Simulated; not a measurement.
# CrO2Br2, r2SCAN50: a self-consistent calculation at fixed positions

Program: an electronic-structure code (development build), plane waves with its own PAW datasets. The cell is a crystal's, with a point defect. It was generated, and needn't be a real material.

## Input

Lengths are in Å, energies in eV and positions fractional. Keys for the starting density, mixing and convergence are left out.

```yaml
crystal:
  lattice:
    - [3.906639, 0.096667, -0.067836]
    - [0.080877, 3.220038, 0.014608]
    - [-0.146805, 0.037784, 8.615353]
  atoms:
    - { symbol: Cr, position: [0.26683, 0.182035, 0.098719], spin: 3.0 }
    - { symbol: O, position: [0.240068, 0.728329, 0.933455] }
    - { symbol: O, position: [0.710093, 0.23739, 0.034175] }
    - { symbol: Br, position: [0.243573, 0.695788, 0.320226] }
    - { symbol: Br, position: [0.739247, 0.243125, 0.672016] }
kpoints:
  mp_grid: { grid: [3, 3, 1], shift: [0, 0, 0] }
magnetization:
  spin_polarized: true
scf:
  occupations: { method: gaussian, width: 0.0125 }
hamiltonian:
  pseudopotentials: { kind: paw }
  xc: r2scan50
basis:
  ecutwfc: 500
```

## Result

The hybrid ran on the mesh above. Its free energy and density were then corrected to a 5×6×2 mesh, by adding the change that an r2SCAN run showed between the two meshes.

- Free energy: -10095.4292 eV per cell, -2019.0858 eV per atom (its zero depends on the PAW datasets)
- Valence electrons: 40
- k-points at the start of the run: 5
- Spin: collinear
- Total spin moment of the cell: about 0.3 μB

Electrons near each atom are the smooth valence density's integral over a sphere (radii in Å: Cr 1.40, O 0.95, Br 1.40). The spheres may overlap, only waves up to 11 Å⁻¹ are summed, and the values aren't ionic charges. The spin moments are the program's own, from other spheres that don't overlap.

| Atom | Electrons | Spin moment, μB |
|---|---|---|
| Cr 1 | 13.38 | 2.47 |
| O 2 | 5.39 | -0.95 |
| O 3 | 5.48 | -0.82 |
| Br 4 | 6.18 | -0.05 |
| Br 5 | 5.69 | -0.34 |

Long-wave Fourier components of the smooth valence density, as its integral over the cell times exp(-iG·r), in electrons:

| h k l | d, Å | Re | Im |
|---|---|---|---|
| 0 0 1 | 8.611 | 15.9 | -6.58 |
| 0 0 2 | 4.306 | 6.26 | -8.80 |
| 1 0 0 | 3.901 | -2.17 | -10.8 |
| 1 0 -1 | 3.601 | 7.74 | -8.94 |
| 1 0 1 | 3.508 | -10.9 | -7.50 |
| 0 1 0 | 3.217 | 2.76 | -8.94 |
| 0 1 1 | 3.024 | 0.70 | -8.62 |
| 0 1 -1 | 3.003 | 5.79 | -5.39 |
| 1 0 -2 | 2.942 | -1.71 | -3.43 |
| 0 0 3 | 2.870 | 7.02 | -6.58 |
| 1 0 2 | 2.842 | -0.68 | 0.12 |
| 0 1 2 | 2.590 | -13.4 | -8.16 |
| 0 1 -2 | 2.564 | 16.0 | 0.80 |
| 1 1 0 | 2.545 | 3.48 | 0.39 |

This state isn't known to be the ground state. A hybrid can settle in a wrong state on a partly filled d or f shell, so these values are doubtful.
